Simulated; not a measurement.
# K2Pd2Zn2, a composed functional: a self-consistent calculation at fixed positions

Program: an electronic-structure code (development build), plane waves with its own PAW datasets. The cell is a known structure type with other elements put in, at an estimated volume. It was generated, and needn't be a real material.

## Input

Lengths are in Å, energies in eV and positions fractional. Keys for the starting density, mixing and convergence are left out.

```yaml
crystal:
  lattice:
    - [4.151122, 0.0, 0.0]
    - [-2.075561, 3.59498, 0.0]
    - [0.0, 0.0, 10.043164]
  atoms:
    - { symbol: K, position: [0.0, 0.0, 0.0] }
    - { symbol: K, position: [0.0, 0.0, 0.5] }
    - { symbol: Pd, position: [0.3333, 0.6667, 0.75] }
    - { symbol: Pd, position: [0.6666, 0.3333, 0.25] }
    - { symbol: Zn, position: [0.3333, 0.6667, 0.25] }
    - { symbol: Zn, position: [0.6666, 0.3333, 0.75] }
kpoints:
  mp_grid: { grid: [5, 5, 2], shift: [0.0, 0.0, 0.0] }
magnetization:
  spin_polarized: false
scf:
  occupations: { method: fermi_dirac }
  lower_state_search: "off"
hamiltonian:
  pseudopotentials: { kind: paw }
  xc: { exchange: r2scan, correlation: pbe }
basis:
  ecutwfc: 500
```

## Result

- Free energy: -23705.9315 eV per cell, -3950.9886 eV per atom (its zero depends on the PAW datasets)
- Energy extrapolated to zero smearing: -23705.9025 eV per cell
- Valence electrons: 78
- k-points at the start of the run: 18
- Spin: not polarised

Electrons near each atom are the smooth valence density's integral over a sphere (radii in Å: K 1.40, Pd 1.40, Zn 1.40). The spheres may overlap, only waves up to 11 Å⁻¹ are summed, and the values aren't ionic charges.

| Atom | Electrons |
|---|---|
| K 1 | 7.85 |
| K 2 | 7.85 |
| Pd 3 | 17.40 |
| Pd 4 | 17.40 |
| Zn 5 | 11.45 |
| Zn 6 | 11.45 |

Long-wave Fourier components of the smooth valence density, as its integral over the cell times exp(-iG·r), in electrons:

| h k l | d, Å | Re | Im |
|---|---|---|---|
| 0 0 2 | 5.022 | -37.7 | 0.00 |
| 0 1 0 | 3.595 | -10.7 | 0.00 |
| 1 0 0 | 3.595 | -10.8 | -0.01 |
| 1 -1 0 | 3.595 | -10.8 | -0.01 |
| 0 1 1 | 3.385 | -6.61 | 0.00 |
| 0 1 -1 | 3.385 | 6.61 | 0.00 |
| 1 0 1 | 3.385 | 6.61 | 0.00 |
| 1 0 -1 | 3.385 | -6.61 | 0.00 |
| 1 -1 1 | 3.385 | -6.61 | 0.00 |
| 1 -1 -1 | 3.385 | 6.61 | 0.00 |
| 0 1 2 | 2.923 | 29.6 | 0.00 |
| 0 1 -2 | 2.923 | 29.6 | 0.00 |
| 1 0 2 | 2.923 | 29.6 | 0.01 |
| 1 0 -2 | 2.923 | 29.6 | 0.01 |

This state isn't known to be the ground state.
